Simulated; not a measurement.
# Ni2Hg7Lu5, PBE: a self-consistent calculation at fixed positions

Program: an electronic-structure code (development build), plane waves with its own PAW datasets. The cell is a stack of two films. It was generated, and needn't be a real material.

## Input

Lengths are in Å, energies in eV and positions fractional. Keys for the starting density, mixing and convergence are left out.

```yaml
crystal:
  lattice:
    - [3.401284, -0.00194, -0.001011]
    - [0.002251, -4.010513, 0.004769]
    - [-0.006754, -0.027455, 23.118273]
  atoms:
    - { symbol: Ni, position: [0.92522, 0.379045, 0.046672] }
    - { symbol: Ni, position: [0.901387, 0.894107, 0.140578] }
    - { symbol: Hg, position: [0.418104, 0.36713, 0.139605] }
    - { symbol: Hg, position: [0.450997, 0.874304, 0.04597] }
    - { symbol: Hg, position: [0.190539, 0.365254, 0.324465] }
    - { symbol: Hg, position: [0.182651, 0.333099, 0.480879] }
    - { symbol: Hg, position: [0.189151, 0.350507, 0.640742] }
    - { symbol: Hg, position: [0.163091, 0.35535, 0.796577] }
    - { symbol: Hg, position: [0.186378, 0.350403, 0.956174] }
    - { symbol: Lu, position: [0.688585, 0.861297, 0.24989] }
    - { symbol: Lu, position: [0.688054, 0.853938, 0.408144] }
    - { symbol: Lu, position: [0.705581, 0.867637, 0.562957] }
    - { symbol: Lu, position: [0.723539, 0.828951, 0.717386] }
    - { symbol: Lu, position: [0.65338, 0.862664, 0.881475] }
kpoints:
  mp_grid: { grid: [5, 5, 1], shift: [0.5, 0.0, 0.0] }
magnetization:
  spin_polarized: false
scf:
  occupations: { method: fermi_dirac }
  lower_state_search: "off"
hamiltonian:
  pseudopotentials: { kind: paw }
  xc: pbe
basis:
  ecutwfc: 420
```

## Result

- Free energy: -182037.8591 eV per cell, -13002.7042 eV per atom (its zero depends on the PAW datasets)
- Energy extrapolated to zero smearing: -182037.7009 eV per cell
- Valence electrons: 301
- k-points at the start of the run: 13
- Spin: not polarised

Electrons near each atom are the smooth valence density's integral over a sphere (radii in Å: Ni 1.38, Hg 1.40, Lu 1.40). The spheres may overlap, only waves up to 11 Å⁻¹ are summed, and the values aren't ionic charges.

| Atom | Electrons |
|---|---|
| Ni 1 | 17.82 |
| Ni 2 | 17.63 |
| Hg 3 | 18.77 |
| Hg 4 | 18.77 |
| Hg 5 | 18.68 |
| Hg 6 | 18.70 |
| Hg 7 | 18.69 |
| Hg 8 | 18.65 |
| Hg 9 | 18.78 |
| Lu 10 | 22.80 |
| Lu 11 | 22.78 |
| Lu 12 | 22.77 |
| Lu 13 | 22.78 |
| Lu 14 | 22.75 |

Long-wave Fourier components of the smooth valence density, as its integral over the cell times exp(-iG·r), in electrons:

| h k l | d, Å | Re | Im |
|---|---|---|---|
| 0 0 1 | 23.118 | 13.3 | -7.96 |
| 0 0 2 | 11.559 | 10.1 | -15.3 |
| 0 0 3 | 7.706 | 1.23 | -16.3 |
| 0 0 4 | 5.780 | -8.99 | -6.97 |
| 0 0 5 | 4.624 | -13.9 | -4.70 |
| 0 1 0 | 4.011 | 16.8 | 15.1 |
| 0 1 1 | 3.953 | -5.50 | -15.2 |
| 0 1 -1 | 3.950 | -9.68 | -3.37 |
| 0 0 6 | 3.853 | -16.8 | -4.61 |
| 0 1 2 | 3.792 | -6.71 | -18.4 |
| 0 1 -2 | 3.786 | -5.87 | -14.7 |
| 0 1 3 | 3.561 | -23.6 | 1.99 |
| 0 1 -3 | 3.554 | -9.41 | -20.1 |
| 1 0 0 | 3.401 | -4.33 | 25.8 |

This state isn't known to be the ground state.
